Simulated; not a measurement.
# NaNbO3, r2SCAN0: a self-consistent calculation at fixed positions

Program: an electronic-structure code (development build), plane waves with its own PAW datasets. The cell matches entry 5910011 of the Crystallography Open Database, at 1.014 times its volume per atom.

## Input

Lengths are in Å, energies in eV and positions fractional. Keys for the starting density, mixing and convergence are left out.

```yaml
crystal:
  lattice:
    - [3.907771, 0.0, 0.0]
    - [0.0, 3.907771, 0.0]
    - [0.0, 0.0, 3.907771]
  atoms:
    - { symbol: Na, position: [0.0, 0.0, 0.0] }
    - { symbol: Nb, position: [0.5, 0.5, 0.5], spin: 1.0 }
    - { symbol: O, position: [0.5, 0.5, 0.0] }
    - { symbol: O, position: [0.0, 0.5, 0.5] }
    - { symbol: O, position: [0.5, 0.0, 0.5] }
kpoints:
  mp_grid: { grid: [3, 3, 3], shift: [0, 0, 0] }
magnetization:
  spin_polarized: true
scf:
  occupations: { method: cold, width: 0.0993 }
hamiltonian:
  pseudopotentials: { kind: paw }
  xc: r2scan0
basis:
  ecutwfc: 500
```

## Result

The hybrid ran on the mesh above. Its free energy and density were then corrected to a 5×5×5 mesh, by adding the change that an r2SCAN run showed between the two meshes.

- Free energy: -7761.2529 eV per cell, -1552.2506 eV per atom (its zero depends on the PAW datasets)
- Valence electrons: 40
- k-points at the start of the run: 4
- Spin: collinear, with every site's spin moment under 0.01 μB

Electrons near each atom are the smooth valence density's integral over a sphere (radii in Å: Na 1.40, Nb 1.40, O 0.95). The spheres may overlap, only waves up to 11 Å⁻¹ are summed, and the values aren't ionic charges.

| Atom | Electrons |
|---|---|
| Na 1 | 8.21 |
| Nb 2 | 12.13 |
| O 3 | 5.86 |
| O 4 | 5.86 |
| O 5 | 5.86 |

Long-wave Fourier components of the smooth valence density, as its integral over the cell times exp(-iG·r), in electrons:

| h k l | d, Å | Re | Im |
|---|---|---|---|
| 0 0 1 | 3.908 | -6.13 | 0.00 |
| 0 1 0 | 3.908 | -6.13 | 0.00 |
| 1 0 0 | 3.908 | -6.13 | 0.00 |
| 0 1 1 | 2.763 | 8.04 | 0.00 |
| 0 1 -1 | 2.763 | 8.04 | 0.00 |
| 1 0 1 | 2.763 | 8.04 | 0.00 |
| 1 0 -1 | 2.763 | 8.04 | 0.00 |
| 1 1 0 | 2.763 | 8.04 | 0.00 |
| 1 -1 0 | 2.763 | 8.04 | 0.00 |
| 1 1 1 | 2.256 | 12.0 | 0.00 |
| 1 1 -1 | 2.256 | 12.0 | 0.00 |
| 1 -1 1 | 2.256 | 12.0 | 0.00 |
| 1 -1 -1 | 2.256 | 12.0 | 0.00 |
| 0 0 2 | 1.954 | 17.8 | 0.00 |

This state isn't known to be the ground state.
